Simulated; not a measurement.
# Pd4Tb4C2, PBE: a self-consistent calculation at fixed positions

Program: an electronic-structure code (development build), plane waves with its own PAW datasets. The cell is a known structure type with other elements put in, at an estimated volume. It was generated, and needn't be a real material.

## Input

Lengths are in Å, energies in eV and positions fractional. Keys for the starting density, mixing and convergence are left out.

```yaml
crystal:
  lattice:
    - [7.246556, 0.0, 0.0]
    - [0.0, 7.246556, 0.0]
    - [0.0, 0.0, 3.487783]
  atoms:
    - { symbol: Pd, position: [0.3745, 0.8745, 0.0] }
    - { symbol: Pd, position: [0.1255, 0.3745, 0.0] }
    - { symbol: Pd, position: [0.6255, 0.1255, 0.0] }
    - { symbol: Pd, position: [0.8745, 0.6255, 0.0] }
    - { symbol: Tb, position: [0.176, 0.676, 0.5] }
    - { symbol: Tb, position: [0.324, 0.176, 0.5] }
    - { symbol: Tb, position: [0.824, 0.324, 0.5] }
    - { symbol: Tb, position: [0.676, 0.824, 0.5] }
    - { symbol: C, position: [0.0, 0.0, 0.0] }
    - { symbol: C, position: [0.5, 0.5, 0.0] }
kpoints:
  mp_grid: { grid: [3, 3, 5], shift: [0.0, 0.0, 0.0] }
magnetization:
  spin_polarized: false
scf:
  occupations: { method: fermi_dirac }
  lower_state_search: "off"
hamiltonian:
  pseudopotentials: { kind: paw }
  xc: pbe
basis:
  ecutwfc: 420
```

## Result

- Free energy: -68144.8173 eV per cell, -6814.4817 eV per atom (its zero depends on the PAW datasets)
- Energy extrapolated to zero smearing: -68143.2440 eV per cell
- Valence electrons: 156
- k-points at the start of the run: 9
- Spin: not polarised

Electrons near each atom are the smooth valence density's integral over a sphere (radii in Å: Pd 1.40, Tb 1.40, C 1.06). The spheres may overlap, only waves up to 11 Å⁻¹ are summed, and the values aren't ionic charges.

| Atom | Electrons |
|---|---|
| Pd 1 | 17.55 |
| Pd 2 | 17.55 |
| Pd 3 | 17.55 |
| Pd 4 | 17.55 |
| Tb 5 | 17.07 |
| Tb 6 | 17.07 |
| Tb 7 | 17.07 |
| Tb 8 | 17.07 |
| C 9 | 3.11 |
| C 10 | 3.11 |

Long-wave Fourier components of the smooth valence density, as its integral over the cell times exp(-iG·r), in electrons:

| h k l | d, Å | Re | Im |
|---|---|---|---|
| 1 1 0 | 5.124 | -36.4 | 0.00 |
| 1 -1 0 | 5.124 | -36.4 | 0.00 |
| 0 2 0 | 3.623 | -26.3 | 0.00 |
| 2 0 0 | 3.623 | -26.3 | 0.00 |
| 0 0 1 | 3.488 | 5.53 | 0.00 |
| 1 2 0 | 3.241 | -0.32 | 0.00 |
| 1 -2 0 | 3.241 | 0.32 | 0.00 |
| 2 1 0 | 3.241 | 0.32 | 0.00 |
| 2 -1 0 | 3.241 | -0.32 | 0.00 |
| 1 1 1 | 2.883 | -9.06 | 0.00 |
| 1 1 -1 | 2.883 | -9.06 | 0.00 |
| 1 -1 1 | 2.883 | -9.06 | 0.00 |
| 1 -1 -1 | 2.883 | -9.06 | 0.00 |
| 2 2 0 | 2.562 | 18.3 | 0.00 |

This state isn't known to be the ground state.
